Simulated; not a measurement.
# Ga2H2Sr, PBE: a self-consistent calculation at fixed positions

Program: an electronic-structure code (development build), plane waves with its own PAW datasets. The cell is strained, with displaced atoms. It was generated, and needn't be a real material.

## Input

Lengths are in Å, energies in eV and positions fractional. Keys for the starting density, mixing and convergence are left out.

```yaml
crystal:
  lattice:
    - [2.056226, 3.664032, 0.147342]
    - [-2.163505, 3.725969, 0.16277]
    - [-0.016501, 0.191506, 4.69097]
  atoms:
    - { symbol: Ga, position: [0.325438, 0.331753, 0.47332] }
    - { symbol: Ga, position: [0.657504, 0.668775, 0.555614] }
    - { symbol: H, position: [0.322667, 0.358276, 0.089893] }
    - { symbol: H, position: [0.662261, 0.72665, 0.857833] }
    - { symbol: Sr, position: [0.001711, 0.966616, 0.040477] }
kpoints:
  mp_grid: { grid: [5, 5, 4], shift: [0.5, 0.0, 0.0] }
magnetization:
  spin_polarized: false
scf:
  occupations: { method: fermi_dirac, width: 0.0292 }
  lower_state_search: "off"
hamiltonian:
  pseudopotentials: { kind: paw }
  xc: pbe
basis:
  ecutwfc: 420
```

## Result

- Free energy: -11143.3739 eV per cell, -2228.6748 eV per atom (its zero depends on the PAW datasets)
- Energy extrapolated to zero smearing: -11143.3731 eV per cell
- Valence electrons: 38
- k-points at the start of the run: 51
- Spin: not polarised

Electrons near each atom are the smooth valence density's integral over a sphere (radii in Å: Ga 1.40, H 0.66, Sr 1.40). The spheres may overlap, only waves up to 11 Å⁻¹ are summed, and the values aren't ionic charges.

| Atom | Electrons |
|---|---|
| Ga 1 | 12.29 |
| Ga 2 | 12.55 |
| H 3 | 0.68 |
| H 4 | 0.76 |
| Sr 5 | 8.11 |

Long-wave Fourier components of the smooth valence density, as its integral over the cell times exp(-iG·r), in electrons:

| h k l | d, Å | Re | Im |
|---|---|---|---|
| 0 0 1 | 4.679 | -13.3 | 0.38 |
| 0 1 0 | 3.707 | -4.91 | 1.42 |
| 1 1 0 | 3.684 | -5.55 | 0.83 |
| 1 0 0 | 3.616 | -5.19 | -0.63 |
| 1 1 1 | 3.018 | 17.8 | -0.73 |
| 0 1 1 | 2.973 | 7.80 | -0.52 |
| 1 0 1 | 2.912 | 7.75 | -1.64 |
| 0 1 -1 | 2.842 | 16.5 | 2.84 |
| 1 0 -1 | 2.813 | 16.7 | 2.75 |
| 1 1 -1 | 2.785 | 7.19 | 3.00 |
| 0 0 2 | 2.339 | 16.3 | -3.96 |
| 1 2 0 | 2.150 | 17.9 | 1.31 |
| 1 -1 0 | 2.109 | 17.8 | 0.55 |
| 2 1 0 | 2.097 | 17.7 | 1.80 |

This state isn't known to be the ground state.
